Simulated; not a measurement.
# Si2LuIr2, PBE with spin-orbit coupling: a self-consistent calculation at fixed positions

Program: an electronic-structure code (development build), plane waves with its own PAW datasets. The cell is a known structure type with other elements put in, at an estimated volume. It was generated, and needn't be a real material.

## Input

Lengths are in Å, energies in eV and positions fractional. Keys for the starting density, mixing and convergence are left out.

```yaml
crystal:
  lattice:
    - [0.0, 4.079247, 0.0]
    - [4.079247, 0.0, 0.0]
    - [2.039623, 2.039623, -4.949991]
  atoms:
    - { symbol: Si, position: [0.37, 0.37, 0.26] }
    - { symbol: Si, position: [0.63, 0.63, 0.74] }
    - { symbol: Lu, position: [0.0, 0.0, 0.0] }
    - { symbol: Ir, position: [0.75, 0.25, 0.5], spin: 1, spin_axis: [0.35601, 0.35601, -0.86401] }
    - { symbol: Ir, position: [0.25, 0.75, 0.5], spin: 1, spin_axis: [0.35601, 0.35601, -0.86401] }
kpoints:
  mp_grid: { grid: [5, 5, 4], shift: [0.0, 0.0, 0.5] }
magnetization:
  noncollinear: true
  spin_orbit: true
scf:
  occupations: { method: methfessel_paxton, width: 0.1876 }
hamiltonian:
  pseudopotentials: { kind: paw_fr }
  xc: pbe
basis:
  ecutwfc: 420
```

## Result

- Free energy: -39960.3353 eV per cell, -7992.0671 eV per atom (its zero depends on the PAW datasets)
- Energy extrapolated to zero smearing: -39960.3363 eV per cell
- Valence electrons: 67
- k-points at the start of the run: 30
- Spin: spinor wavefunctions, with every site's spin moment under 0.01 μB

Electrons near each atom are the smooth valence density's integral over a sphere (radii in Å: Si 1.40, Lu 1.40, Ir 1.40). The spheres may overlap, only waves up to 11 Å⁻¹ are summed, and the values aren't ionic charges.

| Atom | Electrons |
|---|---|
| Si 1 | 4.14 |
| Si 2 | 4.14 |
| Lu 3 | 22.79 |
| Ir 4 | 16.35 |
| Ir 5 | 16.35 |

Long-wave Fourier components of the smooth valence density, as the integral over the cell of the density times exp(-iG·r), in electrons:

| h k l | d, Å | Re | Im |
|---|---|---|---|
| 0 0 1 | 4.950 | -6.67 | 0.00 |
| 0 1 0 | 3.772 | 16.8 | 0.00 |
| 1 0 0 | 3.772 | 16.8 | 0.00 |
| 0 1 1 | 3.772 | 16.8 | 0.00 |
| 1 0 1 | 3.772 | 16.8 | 0.00 |
| 1 -1 0 | 2.885 | -0.56 | 0.00 |
| 1 1 1 | 2.885 | -0.56 | 0.00 |
| 0 1 -1 | 2.566 | 16.4 | 0.00 |
| 1 0 -1 | 2.566 | 16.4 | 0.00 |
| 0 1 2 | 2.566 | 16.4 | 0.00 |
| 1 0 2 | 2.566 | 16.4 | 0.00 |
| 1 1 0 | 2.492 | 31.1 | 0.00 |
| 1 -1 1 | 2.492 | 31.1 | 0.00 |
| 1 -1 -1 | 2.492 | 31.1 | 0.00 |

This state isn't known to be the ground state.
